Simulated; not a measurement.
# Fe2C2O6, r2SCAN: a self-consistent calculation at fixed positions

Program: an electronic-structure code (development build), plane waves with its own PAW datasets. The cell matches entry 9016154 of the Crystallography Open Database, at 1.016 times its volume per atom.

## Input

Lengths are in Å, energies in eV and positions fractional. Keys for the starting density, mixing and convergence are left out.

```yaml
crystal:
  lattice:
    - [2.1853568, 1.26172007, 4.20040516]
    - [-2.1853568, 1.26172007, 4.20040516]
    - [0.0, -2.5234301, 4.20040516]
  atoms:
    - { symbol: Fe, position: [0.0, 0.0, 0.0] }
    - { symbol: Fe, position: [0.5, 0.5, 0.5] }
    - { symbol: C, position: [0.25, 0.25, 0.25] }
    - { symbol: C, position: [0.75, 0.75, 0.75] }
    - { symbol: O, position: [0.5387, 0.9613, 0.25] }
    - { symbol: O, position: [0.25, 0.5387, 0.9613] }
    - { symbol: O, position: [0.9613, 0.25, 0.5387] }
    - { symbol: O, position: [0.4613, 0.0387, 0.75] }
    - { symbol: O, position: [0.75, 0.4613, 0.0387] }
    - { symbol: O, position: [0.0387, 0.75, 0.4613] }
kpoints:
  mp_grid: { grid: [5, 5, 5], shift: [0.0, 0.0, 0.0] }
magnetization:
  spin_polarized: false
scf:
  occupations: { method: fermi_dirac }
  lower_state_search: "off"
hamiltonian:
  pseudopotentials: { kind: paw }
  xc: r2scan
basis:
  ecutwfc: 500
```

## Result

- Free energy: -12881.7578 eV per cell, -1288.1758 eV per atom (its zero depends on the PAW datasets)
- Energy extrapolated to zero smearing: -12881.7575 eV per cell
- Valence electrons: 76
- k-points at the start of the run: 19
- Spin: not polarised

Electrons near each atom are the smooth valence density's integral over a sphere (radii in Å: Fe 1.40, C 1.06, O 0.95). The spheres may overlap, only waves up to 11 Å⁻¹ are summed, and the values aren't ionic charges.

| Atom | Electrons |
|---|---|
| Fe 1 | 17.40 |
| Fe 2 | 17.40 |
| C 3 | 6.30 |
| C 4 | 6.30 |
| O 5 | 6.17 |
| O 6 | 6.17 |
| O 7 | 6.17 |
| O 8 | 6.17 |
| O 9 | 6.17 |
| O 10 | 6.17 |

Long-wave Fourier components of the smooth valence density, as its integral over the cell times exp(-iG·r), in electrons:

| h k l | d, Å | Re | Im |
|---|---|---|---|
| 0 1 1 | 3.245 | 14.6 | 0.00 |
| 1 0 1 | 3.245 | 14.6 | 0.00 |
| 1 1 0 | 3.245 | 14.6 | 0.00 |
| 1 1 2 | 2.421 | 26.9 | 0.00 |
| 1 2 1 | 2.421 | 26.9 | 0.00 |
| 2 1 1 | 2.421 | 26.9 | 0.00 |
| 1 -1 0 | 2.185 | 11.7 | 0.00 |
| 0 1 -1 | 2.185 | 11.7 | 0.00 |
| 1 0 -1 | 2.185 | 11.7 | 0.00 |
| 2 2 2 | 2.100 | -4.21 | 0.00 |
| 0 1 2 | 1.939 | -14.1 | 0.00 |
| 0 2 1 | 1.939 | 14.1 | 0.00 |
| 2 0 1 | 1.939 | -14.1 | 0.00 |
| 1 0 2 | 1.939 | 14.1 | 0.00 |

This state isn't known to be the ground state.
